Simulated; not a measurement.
# Bi2Fe2O6, PBE +U: a self-consistent calculation at fixed positions

Program: an electronic-structure code (development build), plane waves with its own PAW datasets. The cell matches entry 2102915 of the Crystallography Open Database, at 1.048 times its volume per atom.

## Input

Lengths are in Å, energies in eV and positions fractional. Keys for the starting density, mixing and convergence are left out.

```yaml
crystal:
  lattice:
    - [2.84472882, 1.64240952, 4.72196419]
    - [-2.84472882, 1.64240952, 4.72196419]
    - [0.0, -3.28481903, 4.72196419]
  atoms:
    - { symbol: Bi, position: [0.0, 0.0, 0.0] }
    - { symbol: Bi, position: [0.5, 0.5, 0.5] }
    - { symbol: Fe, position: [0.22153, 0.22153, 0.22153] }
    - { symbol: Fe, position: [0.72153, 0.72153, 0.72153] }
    - { symbol: O, position: [0.40139, 0.52219, 0.93599] }
    - { symbol: O, position: [0.93599, 0.40139, 0.52219] }
    - { symbol: O, position: [0.52219, 0.93599, 0.40139] }
    - { symbol: O, position: [0.43599, 0.02219, 0.90139] }
    - { symbol: O, position: [0.02219, 0.90139, 0.43599] }
    - { symbol: O, position: [0.90139, 0.43599, 0.02219] }
kpoints:
  mp_grid: { grid: [4, 4, 4], shift: [0.0, 0.0, 0.0] }
magnetization:
  spin_polarized: true
scf:
  occupations: { method: gaussian, width: 0.0102 }
hamiltonian:
  pseudopotentials: { kind: paw }
  xc: pbe
  hubbard:
    projectors: all-electron-ortho-atomic
    sites: [{ species: Fe, l: d, u_eff: 5.41 }]
basis:
  ecutwfc: 420
```

## Result

- Free energy: -37151.6354 eV per cell, -3715.1635 eV per atom (its zero depends on the PAW datasets)
- Energy extrapolated to zero smearing: -37151.6354 eV per cell
- Valence electrons: 98
- k-points at the start of the run: 36 (the crystal's symmetry wasn't imposed)
- Spin: collinear
- Total spin moment of the cell: about 0.0 μB

Electrons near each atom are the smooth valence density's integral over a sphere (radii in Å: Bi 1.40, Fe 1.40, O 0.95). The spheres may overlap, only waves up to 11 Å⁻¹ are summed, and the values aren't ionic charges. The spin moments are the program's own, from other spheres that don't overlap.

| Atom | Electrons | Spin moment, μB |
|---|---|---|
| Bi 1 | 12.57 | 0.00 |
| Bi 2 | 12.57 | 0.00 |
| Fe 3 | 15.54 | 3.88 |
| Fe 4 | 15.54 | -3.88 |
| O 5 | 5.65 | 0.04 |
| O 6 | 5.65 | 0.04 |
| O 7 | 5.65 | 0.04 |
| O 8 | 5.65 | -0.04 |
| O 9 | 5.65 | -0.04 |
| O 10 | 5.65 | -0.04 |

Long-wave Fourier components of the smooth valence density, as its integral over the cell times exp(-iG·r), in electrons:

| h k l | d, Å | Re | Im |
|---|---|---|---|
| 1 1 0 | 4.045 | -10.0 | -15.6 |
| 0 1 1 | 4.045 | -10.0 | -15.6 |
| 1 0 1 | 4.045 | -10.0 | -15.6 |
| 1 1 2 | 2.876 | 26.8 | 8.11 |
| 1 2 1 | 2.876 | 26.8 | 8.11 |
| 2 1 1 | 2.876 | 26.8 | 8.11 |
| 0 1 -1 | 2.845 | 26.7 | 0.00 |
| 1 0 -1 | 2.845 | 26.7 | 0.00 |
| 1 -1 0 | 2.845 | 26.7 | 0.00 |
| 1 2 0 | 2.437 | -8.41 | 6.86 |
| 2 1 0 | 2.437 | 8.41 | -6.86 |
| 0 1 2 | 2.437 | -8.41 | 6.86 |
| 1 0 2 | 2.437 | 8.41 | -6.86 |
| 0 2 1 | 2.437 | 8.41 | -6.86 |

This state isn't known to be the ground state.
